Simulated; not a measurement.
# SrY2NiO5, a composed functional: a self-consistent calculation at fixed positions

Program: an electronic-structure code (development build), plane waves with its own PAW datasets. The cell is a known structure type with other elements put in, at an estimated volume. It was generated, and needn't be a real material.

## Input

Lengths are in Å, energies in eV and positions fractional. Keys for the starting density, mixing and convergence are left out.

```yaml
crystal:
  lattice:
    - [0.0, 5.619756, 0.0]
    - [3.66879, 0.0, 0.0]
    - [1.834395, 2.809878, -5.522695]
  atoms:
    - { symbol: Sr, position: [0.5, 0.0, 0.0] }
    - { symbol: "Y", position: [0.2027, 0.2027, 0.5946] }
    - { symbol: "Y", position: [0.7973, 0.7973, 0.4054] }
    - { symbol: Ni, position: [0.0, 0.5, 0.0] }
    - { symbol: O, position: [0.3895, 0.6487, 0.7026] }
    - { symbol: O, position: [0.9079, 0.6487, 0.7026] }
    - { symbol: O, position: [0.6105, 0.3513, 0.2974] }
    - { symbol: O, position: [0.0921, 0.3513, 0.2974] }
    - { symbol: O, position: [0.0, 0.0, 0.0] }
kpoints:
  mp_grid: { grid: [2, 3, 2], shift: [0, 0, 0] }
magnetization:
  spin_polarized: false
scf:
  occupations: { method: fermi_dirac, width: 0.0953 }
hamiltonian:
  pseudopotentials: { kind: paw }
  xc:
    exchange: hjs_pbesol
    correlation: pbesol
    exx: { coeff: 0.207, omega: 0.158 }
basis:
  ecutwfc: 420
```

## Result

The hybrid ran on the mesh above. Its free energy and density were then corrected to a 4×5×3 mesh, by adding the change that a PBEsol run showed between the two meshes.

- Free energy: -19760.7869 eV per cell, -2195.6430 eV per atom (its zero depends on the PAW datasets)
- Valence electrons: 80
- k-points at the start of the run: 6
- Spin: not polarised

Electrons near each atom are the smooth valence density's integral over a sphere (radii in Å: Sr 1.40, Y 1.40, Ni 1.38, O 0.95). The spheres may overlap, only waves up to 11 Å⁻¹ are summed, and the values aren't ionic charges.

| Atom | Electrons |
|---|---|
| Sr 1 | 7.96 |
| Y 2 | 9.16 |
| Y 3 | 9.16 |
| Ni 4 | 18.42 |
| O 5 | 5.72 |
| O 6 | 5.72 |
| O 7 | 5.72 |
| O 8 | 5.72 |
| O 9 | 5.86 |

Long-wave Fourier components of the smooth valence density, as its integral over the cell times exp(-iG·r), in electrons:

| h k l | d, Å | Re | Im |
|---|---|---|---|
| 0 0 1 | 5.523 | 8.84 | 0.00 |
| 1 0 0 | 5.009 | 19.9 | 0.00 |
| 1 0 1 | 5.009 | 19.9 | 0.00 |
| 0 1 0 | 3.482 | -12.3 | 0.00 |
| 0 1 1 | 3.482 | -12.3 | 0.00 |
| 1 0 -1 | 3.080 | 3.97 | 0.00 |
| 1 0 2 | 3.080 | 3.97 | 0.00 |
| 1 1 1 | 3.072 | -3.88 | 0.00 |
| 1 -1 0 | 3.072 | -3.88 | 0.00 |
| 2 0 1 | 2.810 | 14.0 | 0.00 |
| 0 0 2 | 2.761 | 10.7 | 0.00 |
| 1 1 0 | 2.685 | -20.1 | 0.00 |
| 1 1 2 | 2.685 | -20.1 | 0.00 |
| 1 -1 1 | 2.685 | -20.1 | 0.00 |

This state isn't known to be the ground state.
